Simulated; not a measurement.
# Be4, PBE: a self-consistent calculation at fixed positions

Program: an electronic-structure code (development build), plane waves with its own PAW datasets. The cell is strained, with displaced atoms. It was generated, and needn't be a real material.

## Input

Lengths are in Å, energies in eV and positions fractional. Keys for the starting density, mixing and convergence are left out.

```yaml
crystal:
  lattice:
    - [3.448606, 2.019563, -0.019675]
    - [-1.139738, 2.002593, -0.020276]
    - [1.154905, 1.974642, 3.606475]
  atoms:
    - { symbol: Be, position: [0.043063, 0.43187, 0.177379] }
    - { symbol: Be, position: [0.53663, 0.883048, 0.204404] }
    - { symbol: Be, position: [0.443658, 0.10262, 0.678617] }
    - { symbol: Be, position: [0.945842, 0.628637, 0.750173] }
kpoints:
  mp_grid: { grid: [5, 8, 5], shift: [0.5, 0.5, 0.5] }
magnetization:
  spin_polarized: false
scf:
  occupations: { method: fermi_dirac }
  lower_state_search: "off"
hamiltonian:
  pseudopotentials: { kind: paw }
  xc: pbe
basis:
  ecutwfc: 420
```

## Result

- Free energy: -370.6056 eV per cell, -92.6514 eV per atom (its zero depends on the PAW datasets)
- Energy extrapolated to zero smearing: -370.5985 eV per cell
- Valence electrons: 8
- k-points at the start of the run: 100
- Spin: not polarised

Electrons near each atom are the smooth valence density's integral over a sphere (radii in Å: Be 1.31). The spheres may overlap, only waves up to 11 Å⁻¹ are summed, and the values aren't ionic charges.

| Atom | Electrons |
|---|---|
| Be 1 | 2.26 |
| Be 2 | 2.35 |
| Be 3 | 2.31 |
| Be 4 | 2.32 |

Long-wave Fourier components of the smooth valence density, as its integral over the cell times exp(-iG·r), in electrons:

| h k l | d, Å | Re | Im |
|---|---|---|---|
| 0 0 1 | 3.626 | 0.30 | 0.05 |
| 1 0 0 | 3.514 | -0.01 | -0.05 |
| 1 0 1 | 3.486 | 0.49 | 0.26 |
| 0 1 0 | 2.207 | -0.01 | 0.10 |
| 0 1 1 | 2.185 | -0.09 | 0.07 |
| 1 0 -1 | 2.077 | 0.06 | -0.01 |
| 1 0 2 | 2.059 | -0.05 | 0.05 |
| 1 1 1 | 2.006 | -0.15 | -0.02 |
| 2 0 1 | 1.998 | -0.15 | -0.08 |
| 1 -1 0 | 1.985 | -0.18 | -0.03 |
| 0 0 2 | 1.813 | 0.11 | 0.08 |
| 1 1 0 | 1.771 | 0.15 | -0.01 |
| 2 0 0 | 1.757 | -0.16 | -0.02 |
| 1 -1 1 | 1.749 | -0.16 | -0.08 |

This state isn't known to be the ground state.
